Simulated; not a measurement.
# O2Rb2Cu2, a composed functional: a self-consistent calculation at fixed positions

Program: an electronic-structure code (development build), plane waves with its own PAW datasets. The cell is a known structure type with other elements put in, at an estimated volume. It was generated, and needn't be a real material.

## Input

Lengths are in Å, energies in eV and positions fractional. Keys for the starting density, mixing and convergence are left out.

```yaml
crystal:
  lattice:
    - [-4.97147846, 0.0, 0.0]
    - [0.0, 0.0, 5.76617261]
    - [0.0, 5.00373598, 2.8830863]
  atoms:
    - { symbol: O, position: [0.75, 0.1337, 0.7342] }
    - { symbol: O, position: [0.25, 0.8679, 0.2658] }
    - { symbol: Rb, position: [0.75, 0.6725, 0.655] }
    - { symbol: Rb, position: [0.25, 0.3275, 0.345] }
    - { symbol: Cu, position: [0.0, 0.0062, 0.0], spin: 1.0 }
    - { symbol: Cu, position: [0.5, 0.0062, 0.0], spin: 1.0 }
kpoints:
  mp_grid: { grid: [2, 2, 2], shift: [0, 0, 0] }
magnetization:
  spin_polarized: true
scf:
  occupations: { method: cold, width: 0.0283 }
hamiltonian:
  pseudopotentials: { kind: paw }
  xc:
    exchange: hjs_pbesol
    correlation: pbesol
    exx: { coeff: 0.156, omega: 0.287 }
basis:
  ecutwfc: 420
```

## Result

The hybrid ran on the mesh above. Its free energy and density were then corrected to a 4×4×4 mesh, by adding the change that a PBEsol run showed between the two meshes.

- Free energy: -20768.2023 eV per cell, -3461.3671 eV per atom (its zero depends on the PAW datasets)
- Valence electrons: 68
- k-points at the start of the run: 6
- Spin: collinear, with every site's spin moment under 0.01 μB

Electrons near each atom are the smooth valence density's integral over a sphere (radii in Å: O 0.95, Rb 1.40, Cu 1.40). The spheres may overlap, only waves up to 11 Å⁻¹ are summed, and the values aren't ionic charges.

| Atom | Electrons |
|---|---|
| O 1 | 5.65 |
| O 2 | 5.65 |
| Rb 3 | 7.45 |
| Rb 4 | 7.45 |
| Cu 5 | 19.23 |
| Cu 6 | 19.23 |

Long-wave Fourier components of the smooth valence density, as the integral over the cell of the density times exp(-iG·r), in electrons:

| h k l | d, Å | Re | Im |
|---|---|---|---|
| 0 0 1 | 5.004 | 25.6 | 0.00 |
| 0 1 0 | 4.996 | 35.6 | -1.37 |
| 0 1 1 | 4.996 | 35.6 | -1.37 |
| 1 0 1 | 3.527 | -18.2 | 0.00 |
| 1 0 -1 | 3.527 | 18.2 | 0.00 |
| 1 1 0 | 3.524 | -1.50 | -0.03 |
| 1 1 1 | 3.524 | 1.50 | 0.03 |
| 1 -1 0 | 3.524 | 1.50 | -0.03 |
| 1 -1 -1 | 3.524 | -1.50 | 0.03 |
| 0 1 -1 | 2.887 | 29.4 | -1.08 |
| 0 1 2 | 2.887 | 29.4 | -1.08 |
| 0 2 1 | 2.883 | 45.0 | -2.31 |
| 0 0 2 | 2.502 | 16.6 | 0.00 |
| 0 2 0 | 2.498 | 22.0 | -2.05 |

This state isn't known to be the ground state.
